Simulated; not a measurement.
# Al2H6, PBE: a self-consistent calculation at fixed positions

Program: an electronic-structure code (development build), plane waves with its own PAW datasets. The cell matches entry 1523717 of the Crystallography Open Database, at 1.026 times its volume per atom.

## Input

Lengths are in Å, energies in eV and positions fractional. Keys for the starting density, mixing and convergence are left out.

```yaml
crystal:
  lattice:
    - [4.262593, 0.0, 0.0]
    - [-2.131296, 3.691514, 0.0]
    - [-2.131296, 1.230505, 3.77956]
  atoms:
    - { symbol: Al, position: [0.0, 0.0, 0.0] }
    - { symbol: Al, position: [0.5, 0.5, 0.5] }
    - { symbol: H, position: [0.88, 0.75, 0.75] }
    - { symbol: H, position: [0.25, 0.38, 0.75] }
    - { symbol: H, position: [0.62, 0.12, 0.75] }
    - { symbol: H, position: [0.12, 0.25, 0.25] }
    - { symbol: H, position: [0.75, 0.62, 0.25] }
    - { symbol: H, position: [0.38, 0.88, 0.25] }
kpoints:
  mp_grid: { grid: [5, 5, 5], shift: [0.0, 0.0, 0.5] }
magnetization:
  spin_polarized: false
scf:
  occupations: { method: gaussian, width: 0.0136 }
  lower_state_search: "off"
hamiltonian:
  pseudopotentials: { kind: paw }
  xc: pbe
basis:
  ecutwfc: 420
```

## Result

- Free energy: -1169.9507 eV per cell, -146.2438 eV per atom (its zero depends on the PAW datasets)
- Energy extrapolated to zero smearing: -1169.9507 eV per cell
- Valence electrons: 12
- k-points at the start of the run: 19
- Spin: not polarised

Electrons near each atom are the smooth valence density's integral over a sphere (radii in Å: Al 1.40, H 0.66). The spheres may overlap, only waves up to 11 Å⁻¹ are summed, and the values aren't ionic charges.

| Atom | Electrons |
|---|---|
| Al 1 | 2.80 |
| Al 2 | 2.80 |
| H 3 | 0.78 |
| H 4 | 0.78 |
| H 5 | 0.78 |
| H 6 | 0.78 |
| H 7 | 0.78 |
| H 8 | 0.78 |

Long-wave Fourier components of the smooth valence density, as its integral over the cell times exp(-iG·r), in electrons:

| h k l | d, Å | Re | Im |
|---|---|---|---|
| 0 1 1 | 3.094 | 1.66 | 0.00 |
| 1 0 -1 | 3.094 | 1.66 | 0.00 |
| 1 -1 0 | 3.094 | 1.66 | 0.00 |
| 0 1 -1 | 2.248 | -0.51 | 0.00 |
| 1 -1 -2 | 2.248 | -0.51 | 0.00 |
| 1 0 1 | 2.248 | -0.51 | 0.00 |
| 1 -2 -1 | 2.131 | -1.70 | 0.00 |
| 1 1 0 | 2.131 | -1.70 | 0.00 |
| 2 -1 -1 | 2.131 | -1.70 | 0.00 |
| 0 0 2 | 1.890 | -3.15 | 0.00 |
| 1 -2 0 | 1.857 | -2.30 | 0.00 |
| 1 1 1 | 1.857 | -2.30 | 0.00 |
| 1 1 -1 | 1.857 | 2.30 | 0.00 |
| 1 -2 -2 | 1.857 | 2.30 | 0.00 |

This state isn't known to be the ground state.
